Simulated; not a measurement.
# Ba4Mg8, a composed functional: a self-consistent calculation at fixed positions

Program: an electronic-structure code (development build), plane waves with its own PAW datasets. The cell is a slab in vacuum. It was generated, and needn't be a real material.

## Input

Lengths are in Å, energies in eV and positions fractional. Keys for the starting density, mixing and convergence are left out.

```yaml
crystal:
  lattice:
    - [7.051552, 0.0, 0.0]
    - [-3.525587, 5.836912, 0.0]
    - [0.0, 0.0, 20.108738]
  atoms:
    - { symbol: Ba, position: [0.68119, 0.321197, 0.400158] }
    - { symbol: Ba, position: [0.357485, 0.653326, 0.129445] }
    - { symbol: Ba, position: [0.661035, 0.248826, 0.03661] }
    - { symbol: Ba, position: [0.31818, 0.659002, 0.33235] }
    - { symbol: Mg, position: [0.121842, 0.287455, 0.509149] }
    - { symbol: Mg, position: [0.841388, 0.104941, 0.221154] }
    - { symbol: Mg, position: [0.632402, 0.835947, 0.503095] }
    - { symbol: Mg, position: [0.815723, 0.685977, 0.226585] }
    - { symbol: Mg, position: [0.176799, 0.832635, 0.488051] }
    - { symbol: Mg, position: [0.393252, 0.217224, 0.191373] }
    - { symbol: Mg, position: [0.992367, 0.987849, 0.35543] }
    - { symbol: Mg, position: [0.000788, 0.938703, 0.07875] }
kpoints:
  mp_grid: { grid: [3, 3, 1], shift: [0.0, 0.0, 0.0] }
magnetization:
  spin_polarized: false
scf:
  occupations: { method: fermi_dirac }
  lower_state_search: "off"
hamiltonian:
  pseudopotentials: { kind: paw }
  xc: { exchange: { rpbe: 0.87, slater: 0.13 }, correlation: pbe }
basis:
  ecutwfc: 420
```

## Result

- Free energy: -39081.7205 eV per cell, -3256.8100 eV per atom (its zero depends on the PAW datasets)
- Energy extrapolated to zero smearing: -39081.5344 eV per cell
- Valence electrons: 120
- k-points at the start of the run: 5
- Spin: not polarised

Electrons near each atom are the smooth valence density's integral over a sphere (radii in Å: Ba 1.40, Mg 1.40). The spheres may overlap, only waves up to 11 Å⁻¹ are summed, and the values aren't ionic charges.

| Atom | Electrons |
|---|---|
| Ba 1 | 7.33 |
| Ba 2 | 7.36 |
| Ba 3 | 7.31 |
| Ba 4 | 7.33 |
| Mg 5 | 8.69 |
| Mg 6 | 8.78 |
| Mg 7 | 8.71 |
| Mg 8 | 8.80 |
| Mg 9 | 8.73 |
| Mg 10 | 8.76 |
| Mg 11 | 8.74 |
| Mg 12 | 8.71 |

Long-wave Fourier components of the smooth valence density, as its integral over the cell times exp(-iG·r), in electrons:

| h k l | d, Å | Re | Im |
|---|---|---|---|
| 0 0 1 | 20.109 | -16.8 | -64.6 |
| 0 0 2 | 10.054 | 11.8 | -8.26 |
| 0 0 3 | 6.703 | -24.5 | -9.85 |
| 1 0 0 | 6.036 | 9.35 | 3.37 |
| 1 -1 0 | 6.036 | 12.1 | 3.25 |
| 0 1 0 | 5.837 | 18.4 | 3.17 |
| 1 0 1 | 5.781 | -0.13 | 3.06 |
| 1 0 -1 | 5.781 | -11.5 | 12.2 |
| 1 -1 1 | 5.781 | -1.55 | -21.5 |
| 1 -1 -1 | 5.781 | 2.29 | -0.82 |
| 0 1 1 | 5.606 | -0.32 | -15.8 |
| 0 1 -1 | 5.606 | -3.60 | 0.90 |
| 1 0 2 | 5.175 | 0.40 | -3.65 |
| 1 0 -2 | 5.175 | 3.34 | -11.5 |

This state isn't known to be the ground state.
